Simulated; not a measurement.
# Pb2Au2Zr2, r2SCAN with spin-orbit coupling: a self-consistent calculation at fixed positions

Program: an electronic-structure code (development build), plane waves with its own PAW datasets. The cell is a known structure type with other elements put in, at an estimated volume. It was generated, and needn't be a real material.

## Input

Lengths are in Å, energies in eV and positions fractional. Keys for the starting density, mixing and convergence are left out.

```yaml
crystal:
  lattice:
    - [2.227491, 3.858126, 0.0]
    - [-2.227491, 3.858126, 0.0]
    - [0.0, 0.0, 8.09702]
  atoms:
    - { symbol: Pb, position: [0.3333, 0.3334, 0.25] }
    - { symbol: Pb, position: [0.6666, 0.6667, 0.75] }
    - { symbol: Au, position: [0.3333, 0.3334, 0.75] }
    - { symbol: Au, position: [0.6666, 0.6667, 0.25] }
    - { symbol: Zr, position: [0.0, 0.0, 0.0] }
    - { symbol: Zr, position: [0.0, 0.0, 0.5] }
kpoints:
  mp_grid: { grid: [5, 5, 3], shift: [0.0, 0.0, 0.0] }
magnetization:
  noncollinear: true
  spin_orbit: true
scf:
  occupations: { method: fermi_dirac }
hamiltonian:
  pseudopotentials: { kind: paw_fr }
  xc: r2scan
basis:
  ecutwfc: 500
```

## Result

- Free energy: -58431.9477 eV per cell, -9738.6580 eV per atom (its zero depends on the PAW datasets)
- Energy extrapolated to zero smearing: -58431.8895 eV per cell
- Valence electrons: 90
- k-points at the start of the run: 18
- Spin: spinor wavefunctions, with every site's spin moment under 0.01 μB

Electrons near each atom are the smooth valence density's integral over a sphere (radii in Å: Pb 1.40, Au 1.40, Zr 1.40). The spheres may overlap, only waves up to 11 Å⁻¹ are summed, and the values aren't ionic charges.

| Atom | Electrons |
|---|---|
| Pb 1 | 12.42 |
| Pb 2 | 12.42 |
| Au 3 | 18.12 |
| Au 4 | 18.12 |
| Zr 5 | 9.71 |
| Zr 6 | 9.71 |

Long-wave Fourier components of the smooth valence density, as its integral over the cell times exp(-iG·r), in electrons:

| h k l | d, Å | Re | Im |
|---|---|---|---|
| 0 0 2 | 4.048 | -32.6 | 0.00 |
| 0 1 0 | 3.858 | -8.62 | 0.01 |
| 1 0 0 | 3.858 | -8.62 | -0.01 |
| 1 1 0 | 3.858 | -8.61 | 0.00 |
| 0 1 1 | 3.483 | 7.85 | 0.00 |
| 0 1 -1 | 3.483 | -7.85 | 0.00 |
| 1 0 1 | 3.483 | 7.85 | 0.00 |
| 1 0 -1 | 3.483 | -7.85 | 0.00 |
| 1 1 1 | 3.483 | -7.85 | 0.00 |
| 1 1 -1 | 3.483 | 7.85 | 0.00 |
| 0 1 2 | 2.793 | 28.4 | -0.01 |
| 0 1 -2 | 2.793 | 28.4 | -0.01 |
| 1 0 2 | 2.793 | 28.4 | 0.01 |
| 1 0 -2 | 2.793 | 28.4 | 0.01 |

This state isn't known to be the ground state.
